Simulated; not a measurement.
# O3VCu, r2SCAN +U: a self-consistent calculation at fixed positions

Program: an electronic-structure code (development build), plane waves with its own PAW datasets. The cell matches entry 1526340 of the Crystallography Open Database, at 0.986 times its volume per atom.

## Input

Lengths are in Å, energies in eV and positions fractional. Keys for the starting density, mixing and convergence are left out.

```yaml
crystal:
  lattice:
    - [4.9406147, 0.0, 0.0]
    - [2.3626699, 4.82921552, 0.0]
    - [-2.39463472, 1.14115004, 4.10995731]
  atoms:
    - { symbol: O, position: [0.3546, 0.2248, 0.9717] }
    - { symbol: V, position: [0.2087, 0.9368, 0.852] }
    - { symbol: O, position: [0.0112, 0.7636, 0.5628] }
    - { symbol: O, position: [0.2734, 0.7679, 0.2073] }
    - { symbol: Cu, position: [0.2214, 0.429, 0.3612] }
kpoints:
  mp_grid: { grid: [5, 4, 5], shift: [0.5, 0.5, 0.5] }
magnetization:
  spin_polarized: true
scf:
  occupations: { method: gaussian, width: 0.0118 }
hamiltonian:
  pseudopotentials: { kind: paw }
  xc: r2scan
  hubbard:
    projectors: all-electron-ortho-atomic
    sites: [{ species: V, l: d, u_eff: 4.11 }]
basis:
  ecutwfc: 500
```

## Result

- Free energy: -11245.8033 eV per cell, -2249.1607 eV per atom (its zero depends on the PAW datasets)
- Energy extrapolated to zero smearing: -11245.8033 eV per cell
- Valence electrons: 50
- k-points at the start of the run: 50
- Spin: collinear
- Total spin moment of the cell: about 0.0 μB

Electrons near each atom are the smooth valence density's integral over a sphere (radii in Å: O 0.95, V 1.40, Cu 1.40). The spheres may overlap, only waves up to 11 Å⁻¹ are summed, and the values aren't ionic charges. The spin moments are the program's own, from other spheres that don't overlap.

| Atom | Electrons | Spin moment, μB |
|---|---|---|
| O 1 | 5.47 | -0.42 |
| V 2 | 12.77 | 1.10 |
| O 3 | 5.56 | -0.45 |
| O 4 | 5.58 | -0.39 |
| Cu 5 | 17.88 | -0.41 |

Eigenvalues of the Hubbard occupation matrices (spin up; spin down):

- V 2 3d: 0.26 0.33 0.41 0.46 0.94; 0.07 0.10 0.12 0.18 0.27

Long-wave Fourier components of the smooth valence density, as the integral over the cell of the density times exp(-iG·r), in electrons:

| h k l | d, Å | Re | Im |
|---|---|---|---|
| 0 1 0 | 4.653 | -3.67 | 2.29 |
| 0 0 1 | 4.110 | -2.75 | -6.71 |
| 1 0 -1 | 4.070 | 0.22 | -2.59 |
| 1 1 0 | 4.070 | -2.24 | 11.8 |
| 1 0 0 | 3.729 | 6.37 | -33.6 |
| 1 1 -1 | 3.609 | -6.36 | -21.1 |
| 0 1 1 | 3.594 | 10.4 | 15.3 |
| 0 1 -1 | 2.738 | 16.6 | -16.2 |
| 1 -1 -1 | 2.709 | -19.9 | -13.1 |
| 1 2 0 | 2.661 | 17.4 | -1.48 |
| 1 1 1 | 2.482 | 14.6 | -6.76 |
| 2 1 -1 | 2.469 | -13.0 | -4.28 |
| 1 0 -2 | 2.446 | -18.1 | 3.54 |
| 1 -1 0 | 2.385 | 1.37 | -0.55 |

This state isn't known to be the ground state.
